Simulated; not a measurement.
# Rh3Ga2Nd, r2SCAN +U: a self-consistent calculation at fixed positions

Program: an electronic-structure code (development build), plane waves with its own PAW datasets. The cell is a known structure type with other elements put in, then strained and with its atoms displaced. It was generated, and needn't be a real material.

## Input

Lengths are in Å, energies in eV and positions fractional. Keys for the starting density, mixing and convergence are left out.

```yaml
crystal:
  lattice:
    - [5.82213, 0.007605, -0.006764]
    - [-2.904479, 5.088361, -0.080475]
    - [-0.003875, -0.055469, 3.35347]
  atoms:
    - { symbol: Rh, position: [0.515855, 0.084644, 0.585461] }
    - { symbol: Rh, position: [0.491615, 0.539957, 0.466459] }
    - { symbol: Rh, position: [0.972772, 0.4877, 0.51263] }
    - { symbol: Ga, position: [0.358109, 0.685704, 0.960929] }
    - { symbol: Ga, position: [0.682205, 0.34195, 0.065554] }
    - { symbol: Nd, position: [0.042196, 0.037909, 0.023729] }
kpoints:
  mp_grid: { grid: [4, 4, 5], shift: [0.0, 0.5, 0.0] }
magnetization:
  spin_polarized: false
scf:
  occupations: { method: fermi_dirac }
hamiltonian:
  pseudopotentials: { kind: paw }
  xc: r2scan
  hubbard:
    projectors: all-electron-ortho-atomic
    sites: [{ species: Nd, l: f, u_eff: 5.23 }]
basis:
  ecutwfc: 500
```

## Result

- Free energy: -34167.7703 eV per cell, -5694.6284 eV per atom (its zero depends on the PAW datasets)
- Energy extrapolated to zero smearing: -34167.6820 eV per cell
- Valence electrons: 91
- k-points at the start of the run: 40
- Spin: not polarised

Electrons near each atom are the smooth valence density's integral over a sphere (radii in Å: Rh 1.40, Ga 1.40, Nd 1.40). The spheres may overlap, only waves up to 11 Å⁻¹ are summed, and the values aren't ionic charges.

| Atom | Electrons |
|---|---|
| Rh 1 | 16.87 |
| Rh 2 | 16.69 |
| Rh 3 | 16.73 |
| Ga 4 | 12.94 |
| Ga 5 | 13.85 |
| Nd 6 | 11.55 |

Eigenvalues of the Hubbard occupation matrices (for one spin):

- Nd 6 4f: 0.00 0.00 0.00 0.01 0.01 0.73 0.98

Long-wave Fourier components of the smooth valence density, as its integral over the cell times exp(-iG·r), in electrons:

| h k l | d, Å | Re | Im |
|---|---|---|---|
| 0 1 0 | 5.090 | -16.4 | -6.39 |
| 1 0 0 | 5.059 | -16.2 | 1.89 |
| 1 -1 0 | 5.048 | -14.6 | -2.90 |
| 0 0 1 | 3.352 | -7.65 | 1.85 |
| 1 1 0 | 2.935 | 14.6 | -5.32 |
| 1 -2 0 | 2.929 | 19.7 | -12.0 |
| 2 -1 0 | 2.911 | 13.6 | -7.90 |
| 0 1 -1 | 2.843 | 12.4 | -3.64 |
| 1 0 -1 | 2.818 | 1.89 | 0.11 |
| 1 -1 1 | 2.811 | 4.26 | -5.41 |
| 1 -1 -1 | 2.774 | 8.01 | 9.68 |
| 1 0 1 | 2.771 | 9.41 | -5.90 |
| 0 1 1 | 2.758 | 8.15 | 8.32 |
| 0 2 0 | 2.545 | 17.1 | -11.9 |

This state isn't known to be the ground state.
